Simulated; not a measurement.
# P6Nb8, r2SCAN: a self-consistent calculation at fixed positions

Program: an electronic-structure code (development build), plane waves with its own PAW datasets. The cell is a known structure type with other elements put in, at an estimated volume. It was generated, and needn't be a real material.

## Input

Lengths are in Å, energies in eV and positions fractional. Keys for the starting density, mixing and convergence are left out.

```yaml
crystal:
  lattice:
    - [-3.830778, 3.830778, 3.830778]
    - [3.830778, -3.830778, 3.830778]
    - [3.830778, 3.830778, -3.830778]
  atoms:
    - { symbol: P, position: [0.25, 0.625, 0.375] }
    - { symbol: P, position: [0.375, 0.25, 0.625] }
    - { symbol: P, position: [0.75, 0.875, 0.125] }
    - { symbol: P, position: [0.125, 0.75, 0.875] }
    - { symbol: P, position: [0.625, 0.375, 0.25] }
    - { symbol: P, position: [0.875, 0.125, 0.75] }
    - { symbol: Nb, position: [0.148, 0.148, 0.148] }
    - { symbol: Nb, position: [0.852, 0.5, 0.0] }
    - { symbol: Nb, position: [0.5, 0.0, 0.352] }
    - { symbol: Nb, position: [0.0, 0.852, 0.5] }
    - { symbol: Nb, position: [0.352, 0.5, 0.0] }
    - { symbol: Nb, position: [0.648, 0.648, 0.648] }
    - { symbol: Nb, position: [0.0, 0.352, 0.5] }
    - { symbol: Nb, position: [0.5, 0.0, 0.852] }
kpoints:
  mp_grid: { grid: [4, 4, 4], shift: [0.0, 0.0, 0.0] }
magnetization:
  spin_polarized: false
scf:
  occupations: { method: fermi_dirac, width: 0.0161 }
  lower_state_search: "off"
hamiltonian:
  pseudopotentials: { kind: paw }
  xc: r2scan
basis:
  ecutwfc: 500
```

## Result

- Free energy: -41076.4164 eV per cell, -2934.0297 eV per atom (its zero depends on the PAW datasets)
- Energy extrapolated to zero smearing: -41076.4118 eV per cell
- Valence electrons: 134
- k-points at the start of the run: 8
- Spin: not polarised

Electrons near each atom are the smooth valence density's integral over a sphere (radii in Å: P 1.39, Nb 1.40). The spheres may overlap, only waves up to 11 Å⁻¹ are summed, and the values aren't ionic charges.

| Atom | Electrons |
|---|---|
| P 1 | 4.99 |
| P 2 | 4.99 |
| P 3 | 4.99 |
| P 4 | 4.99 |
| P 5 | 4.99 |
| P 6 | 4.99 |
| Nb 7 | 11.45 |
| Nb 8 | 11.45 |
| Nb 9 | 11.45 |
| Nb 10 | 11.45 |
| Nb 11 | 11.45 |
| Nb 12 | 11.45 |
| Nb 13 | 11.45 |
| Nb 14 | 11.45 |

Long-wave Fourier components of the smooth valence density, as its integral over the cell times exp(-iG·r), in electrons:

| h k l | d, Å | Re | Im |
|---|---|---|---|
| 2 -1 -1 | 3.128 | 14.4 | -8.10 |
| 0 1 1 | 3.128 | -14.4 | -8.10 |
| 0 1 -2 | 3.128 | -14.4 | -8.10 |
| 0 2 -1 | 3.128 | 14.4 | -8.10 |
| 1 0 1 | 3.128 | -14.4 | -8.10 |
| 1 0 -2 | 3.128 | 14.4 | 8.10 |
| 1 1 0 | 3.128 | -14.4 | -8.10 |
| 1 1 -2 | 3.128 | 14.4 | 8.10 |
| 1 -2 0 | 3.128 | -14.4 | -8.10 |
| 1 -2 1 | 3.128 | 14.4 | 8.10 |
| 2 0 -1 | 3.128 | -14.4 | 8.10 |
| 2 -1 0 | 3.128 | 14.4 | -8.10 |
| 0 0 2 | 2.709 | 14.2 | 0.00 |
| 0 2 0 | 2.709 | 14.2 | 0.00 |

This state isn't known to be the ground state.
